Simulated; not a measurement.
# Re2Te2Cl2O8, a composed functional: a self-consistent calculation at fixed positions

Program: an electronic-structure code (development build), plane waves with its own PAW datasets. The cell is a known structure type with other elements put in, at an estimated volume. It was generated, and needn't be a real material.

## Input

Lengths are in Å, energies in eV and positions fractional. Keys for the starting density, mixing and convergence are left out.

```yaml
crystal:
  lattice:
    - [5.70902973, 0.0, 0.0]
    - [0.0, 9.48714092, 0.0]
    - [0.0, 0.0, 4.48842286]
  atoms:
    - { symbol: Re, position: [0.0, 0.13176, 0.24821] }
    - { symbol: Re, position: [0.5, 0.86824, 0.74821] }
    - { symbol: Te, position: [0.5, 0.32266, 0.7156] }
    - { symbol: Te, position: [0.0, 0.67734, 0.2156] }
    - { symbol: Cl, position: [0.5, 0.5359, 0.1625] }
    - { symbol: Cl, position: [0.0, 0.4641, 0.6625] }
    - { symbol: O, position: [0.0, 0.9567, 0.143] }
    - { symbol: O, position: [0.5, 0.0433, 0.643] }
    - { symbol: O, position: [0.2526, 0.2225, 0.139] }
    - { symbol: O, position: [0.2474, 0.7775, 0.639] }
    - { symbol: O, position: [0.7474, 0.2225, 0.139] }
    - { symbol: O, position: [0.7526, 0.7775, 0.639] }
    - { symbol: O, position: [0.0, 0.133, 0.622] }
    - { symbol: O, position: [0.5, 0.867, 0.122] }
kpoints:
  mp_grid: { grid: [3, 2, 4], shift: [0.5, 0.5, 0.0] }
magnetization:
  spin_polarized: false
scf:
  occupations: { method: fermi_dirac }
  lower_state_search: "off"
hamiltonian:
  pseudopotentials: { kind: paw }
  xc:
    exchange: { pbe: { weight: 1.0, kappa: 1.154, mu: 0.1101 } }
    correlation: pbesol
basis:
  ecutwfc: 420
```

## Result

- Free energy: -41805.9067 eV per cell, -2986.1362 eV per atom (its zero depends on the PAW datasets)
- Energy extrapolated to zero smearing: -41805.7586 eV per cell
- Valence electrons: 124
- k-points at the start of the run: 6
- Spin: not polarised

Electrons near each atom are the smooth valence density's integral over a sphere (radii in Å: Re 1.40, Te 1.40, Cl 1.28, O 0.95). The spheres may overlap, only waves up to 11 Å⁻¹ are summed, and the values aren't ionic charges.

| Atom | Electrons |
|---|---|
| Re 1 | 15.78 |
| Re 2 | 15.78 |
| Te 3 | 13.60 |
| Te 4 | 13.60 |
| Cl 5 | 6.02 |
| Cl 6 | 6.02 |
| O 7 | 5.72 |
| O 8 | 5.72 |
| O 9 | 5.70 |
| O 10 | 5.70 |
| O 11 | 5.70 |
| O 12 | 5.70 |
| O 13 | 5.78 |
| O 14 | 5.78 |

Long-wave Fourier components of the smooth valence density, as its integral over the cell times exp(-iG·r), in electrons:

| h k l | d, Å | Re | Im |
|---|---|---|---|
| 0 1 0 | 9.487 | 16.0 | 0.00 |
| 1 1 0 | 4.892 | 0.00 | -1.45 |
| 1 -1 0 | 4.892 | 0.00 | 1.45 |
| 0 2 0 | 4.744 | -19.4 | 0.00 |
| 0 1 1 | 4.057 | -1.26 | -0.36 |
| 0 1 -1 | 4.057 | 1.26 | -0.36 |
| 1 2 0 | 3.648 | 0.00 | -36.4 |
| 1 -2 0 | 3.648 | 0.00 | 36.4 |
| 1 0 1 | 3.529 | -0.85 | -32.3 |
| 1 0 -1 | 3.529 | -0.85 | 32.3 |
| 1 1 1 | 3.307 | 3.24 | -12.3 |
| 1 1 -1 | 3.307 | 3.24 | 12.3 |
| 1 -1 1 | 3.307 | 3.24 | -12.3 |
| 1 -1 -1 | 3.307 | 3.24 | 12.3 |

This state isn't known to be the ground state.
